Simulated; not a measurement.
# Bi4La2Au2, PBE: a self-consistent calculation at fixed positions

Program: an electronic-structure code (development build), plane waves with its own PAW datasets. The cell is strained, with displaced atoms. It was generated, and needn't be a real material.

## Input

Lengths are in Å, energies in eV and positions fractional. Keys for the starting density, mixing and convergence are left out.

```yaml
crystal:
  lattice:
    - [4.660776, -0.055735, -0.012396]
    - [-0.055735, 4.515594, 0.021103]
    - [-0.026642, 0.045355, 9.453384]
  atoms:
    - { symbol: Bi, position: [0.26231, 0.267701, 0.819231] }
    - { symbol: Bi, position: [0.753561, 0.689027, 0.216735] }
    - { symbol: La, position: [0.776756, 0.752527, 0.763739] }
    - { symbol: La, position: [0.269053, 0.240751, 0.230434] }
    - { symbol: Bi, position: [0.735113, 0.300512, 0.478004] }
    - { symbol: Bi, position: [0.25232, 0.719007, 0.489705] }
    - { symbol: Au, position: [0.773881, 0.238082, 0.989976] }
    - { symbol: Au, position: [0.240251, 0.776615, 0.994643] }
kpoints:
  mp_grid: { grid: [4, 4, 2], shift: [0.0, 0.5, 0.5] }
magnetization:
  spin_polarized: false
scf:
  occupations: { method: fermi_dirac }
  lower_state_search: "off"
hamiltonian:
  pseudopotentials: { kind: paw }
  xc: pbe
basis:
  ecutwfc: 420
```

## Result

- Free energy: -88388.3348 eV per cell, -11048.5419 eV per atom (its zero depends on the PAW datasets)
- Energy extrapolated to zero smearing: -88388.2828 eV per cell
- Valence electrons: 120
- k-points at the start of the run: 16
- Spin: not polarised

Electrons near each atom are the smooth valence density's integral over a sphere (radii in Å: Bi 1.40, La 1.40, Au 1.40). The spheres may overlap, only waves up to 11 Å⁻¹ are summed, and the values aren't ionic charges.

| Atom | Electrons |
|---|---|
| Bi 1 | 13.04 |
| Bi 2 | 13.00 |
| La 3 | 8.29 |
| La 4 | 8.37 |
| Bi 5 | 12.99 |
| Bi 6 | 12.96 |
| Au 7 | 17.95 |
| Au 8 | 17.95 |

Long-wave Fourier components of the smooth valence density, as its integral over the cell times exp(-iG·r), in electrons:

| h k l | d, Å | Re | Im |
|---|---|---|---|
| 0 0 1 | 9.453 | 19.1 | -2.05 |
| 0 0 2 | 4.726 | 21.5 | 11.0 |
| 1 0 0 | 4.660 | 1.75 | -0.25 |
| 0 1 0 | 4.514 | -6.73 | -0.57 |
| 1 0 -1 | 4.188 | -3.85 | -3.62 |
| 1 0 1 | 4.171 | 11.7 | -1.29 |
| 0 1 1 | 4.089 | 13.8 | 0.14 |
| 0 1 -1 | 4.059 | 1.09 | -6.24 |
| 1 0 -2 | 3.327 | -4.51 | -2.57 |
| 1 0 2 | 3.309 | 8.06 | -3.12 |
| 1 -1 0 | 3.282 | -15.4 | -6.36 |
| 0 1 2 | 3.280 | 11.8 | -1.53 |
| 0 1 -2 | 3.249 | -7.66 | -1.24 |
| 1 1 0 | 3.204 | 16.4 | -2.89 |

This state isn't known to be the ground state.
